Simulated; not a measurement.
# Ba4Sb4Zn2, PBE: a self-consistent calculation at fixed positions

Program: an electronic-structure code (development build), plane waves with its own PAW datasets. The cell is strained, with displaced atoms. It was generated, and needn't be a real material.

## Input

Lengths are in Å, energies in eV and positions fractional. Keys for the starting density, mixing and convergence are left out.

```yaml
crystal:
  lattice:
    - [-0.000122, 0.001471, 7.102237]
    - [7.21011, -3.668437, 3.550235]
    - [7.209362, 3.666726, -3.550483]
  atoms:
    - { symbol: Ba, position: [0.291369, 0.065473, 0.691834] }
    - { symbol: Ba, position: [0.726128, 0.902174, 0.394193] }
    - { symbol: Ba, position: [0.222056, 0.6206, 0.083739] }
    - { symbol: Ba, position: [0.840149, 0.294745, 0.950064] }
    - { symbol: Sb, position: [0.270813, 0.825409, 0.379631] }
    - { symbol: Sb, position: [0.720687, 0.166141, 0.625514] }
    - { symbol: Sb, position: [0.213433, 0.402202, 0.821406] }
    - { symbol: Sb, position: [0.705594, 0.683118, 0.104319] }
    - { symbol: Zn, position: [0.244665, 0.440475, 0.505633] }
    - { symbol: Zn, position: [0.69597, 0.51989, 0.447674] }
kpoints:
  mp_grid: { grid: [4, 3, 3], shift: [0.0, 0.5, 0.5] }
magnetization:
  spin_polarized: false
scf:
  occupations: { method: fermi_dirac }
  lower_state_search: "off"
hamiltonian:
  pseudopotentials: { kind: paw }
  xc: pbe
basis:
  ecutwfc: 420
```

## Result

- Free energy: -56381.3636 eV per cell, -5638.1364 eV per atom (its zero depends on the PAW datasets)
- Energy extrapolated to zero smearing: -56381.3417 eV per cell
- Valence electrons: 124
- k-points at the start of the run: 19
- Spin: not polarised

Electrons near each atom are the smooth valence density's integral over a sphere (radii in Å: Ba 1.40, Sb 1.40, Zn 1.40). The spheres may overlap, only waves up to 11 Å⁻¹ are summed, and the values aren't ionic charges.

| Atom | Electrons |
|---|---|
| Ba 1 | 7.42 |
| Ba 2 | 7.35 |
| Ba 3 | 7.36 |
| Ba 4 | 7.37 |
| Sb 5 | 13.13 |
| Sb 6 | 13.18 |
| Sb 7 | 13.16 |
| Sb 8 | 13.16 |
| Zn 9 | 11.10 |
| Zn 10 | 11.08 |

Long-wave Fourier components of the smooth valence density, as its integral over the cell times exp(-iG·r), in electrons:

| h k l | d, Å | Re | Im |
|---|---|---|---|
| 0 1 1 | 7.210 | 30.3 | 5.76 |
| 0 1 0 | 6.540 | -19.1 | 1.54 |
| 0 0 1 | 6.538 | -18.9 | 2.00 |
| 1 0 -1 | 6.371 | 0.45 | -2.61 |
| 1 1 0 | 6.371 | -1.89 | 0.86 |
| 1 0 0 | 5.104 | -5.62 | -1.67 |
| 1 1 -1 | 5.102 | 3.22 | 0.24 |
| 1 -1 -1 | 4.166 | 17.2 | 9.40 |
| 1 1 1 | 4.165 | -25.3 | -9.16 |
| 1 2 0 | 4.165 | 27.5 | -6.74 |
| 1 0 -2 | 4.164 | -19.9 | 8.14 |
| 0 2 1 | 4.021 | -17.2 | -4.20 |
| 0 1 2 | 4.020 | -21.0 | -0.51 |
| 1 -1 -2 | 3.981 | 2.48 | 5.29 |

This state isn't known to be the ground state.
